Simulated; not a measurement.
# Au10Mn4, r2SCAN: a self-consistent calculation at fixed positions

Program: an electronic-structure code (development build), plane waves with its own PAW datasets. The cell is strained, with displaced atoms. It was generated, and needn't be a real material.

## Input

Lengths are in Å, energies in eV and positions fractional. Keys for the starting density, mixing and convergence are left out.

```yaml
crystal:
  lattice:
    - [9.407023, -0.044109, -0.022235]
    - [-0.018982, 3.875337, 0.081351]
    - [-0.888273, 0.136235, 6.344613]
  atoms:
    - { symbol: Au, position: [0.416981, 0.985275, 0.283425] }
    - { symbol: Au, position: [0.922482, 0.514747, 0.289206] }
    - { symbol: Mn, position: [0.50566, 0.525393, 0.002093] }
    - { symbol: Au, position: [0.559448, 0.985611, 0.714632] }
    - { symbol: Au, position: [0.213327, 0.530877, 0.131222] }
    - { symbol: Mn, position: [0.982007, 0.982392, 0.000534] }
    - { symbol: Au, position: [0.290699, 0.991896, 0.847104] }
    - { symbol: Au, position: [0.060055, 0.478259, 0.720201] }
    - { symbol: Au, position: [0.70464, 0.977733, 0.130466] }
    - { symbol: Mn, position: [0.633485, 0.495557, 0.42232] }
    - { symbol: Mn, position: [0.143377, 0.006581, 0.428359] }
    - { symbol: Au, position: [0.347986, 0.489237, 0.578152] }
    - { symbol: Au, position: [0.854239, 0.983676, 0.569404] }
    - { symbol: Au, position: [0.775652, 0.507585, 0.867455] }
kpoints:
  mp_grid: { grid: [2, 5, 3], shift: [0.0, 0.0, 0.0] }
magnetization:
  spin_polarized: false
scf:
  occupations: { method: fermi_dirac, width: 0.0123 }
  lower_state_search: "off"
hamiltonian:
  pseudopotentials: { kind: paw }
  xc: r2scan
basis:
  ecutwfc: 500
```

## Result

- Free energy: -147240.9445 eV per cell, -10517.2103 eV per atom (its zero depends on the PAW datasets)
- Energy extrapolated to zero smearing: -147240.9402 eV per cell
- Valence electrons: 250
- k-points at the start of the run: 16
- Spin: not polarised

Electrons near each atom are the smooth valence density's integral over a sphere (radii in Å: Au 1.40, Mn 1.40). The spheres may overlap, only waves up to 11 Å⁻¹ are summed, and the values aren't ionic charges.

| Atom | Electrons |
|---|---|
| Au 1 | 17.93 |
| Au 2 | 17.94 |
| Mn 3 | 14.31 |
| Au 4 | 17.97 |
| Au 5 | 17.93 |
| Mn 6 | 14.21 |
| Au 7 | 18.00 |
| Au 8 | 17.91 |
| Au 9 | 18.00 |
| Mn 10 | 14.15 |
| Mn 11 | 14.15 |
| Au 12 | 17.99 |
| Au 13 | 17.92 |
| Au 14 | 17.98 |

Long-wave Fourier components of the smooth valence density, as its integral over the cell times exp(-iG·r), in electrons:

| h k l | d, Å | Re | Im |
|---|---|---|---|
| 1 0 0 | 9.313 | -2.53 | 0.62 |
| 0 0 1 | 6.338 | 2.28 | 4.28 |
| 1 0 -1 | 5.621 | -2.90 | 4.39 |
| 1 0 1 | 4.927 | -0.31 | 3.43 |
| 2 0 0 | 4.657 | -4.13 | 8.58 |
| 2 0 -1 | 4.033 | -6.57 | -7.00 |
| 0 1 0 | 3.873 | 0.19 | 10.9 |
| 1 -1 0 | 3.580 | -4.82 | 3.30 |
| 1 1 0 | 3.571 | -9.80 | -0.92 |
| 2 0 1 | 3.523 | -5.02 | -3.49 |
| 0 1 1 | 3.368 | 3.02 | 7.21 |
| 1 -1 -1 | 3.249 | -1.46 | -0.79 |
| 0 1 -1 | 3.245 | -6.00 | 5.66 |
| 0 0 2 | 3.169 | -3.00 | -2.43 |

This state isn't known to be the ground state.
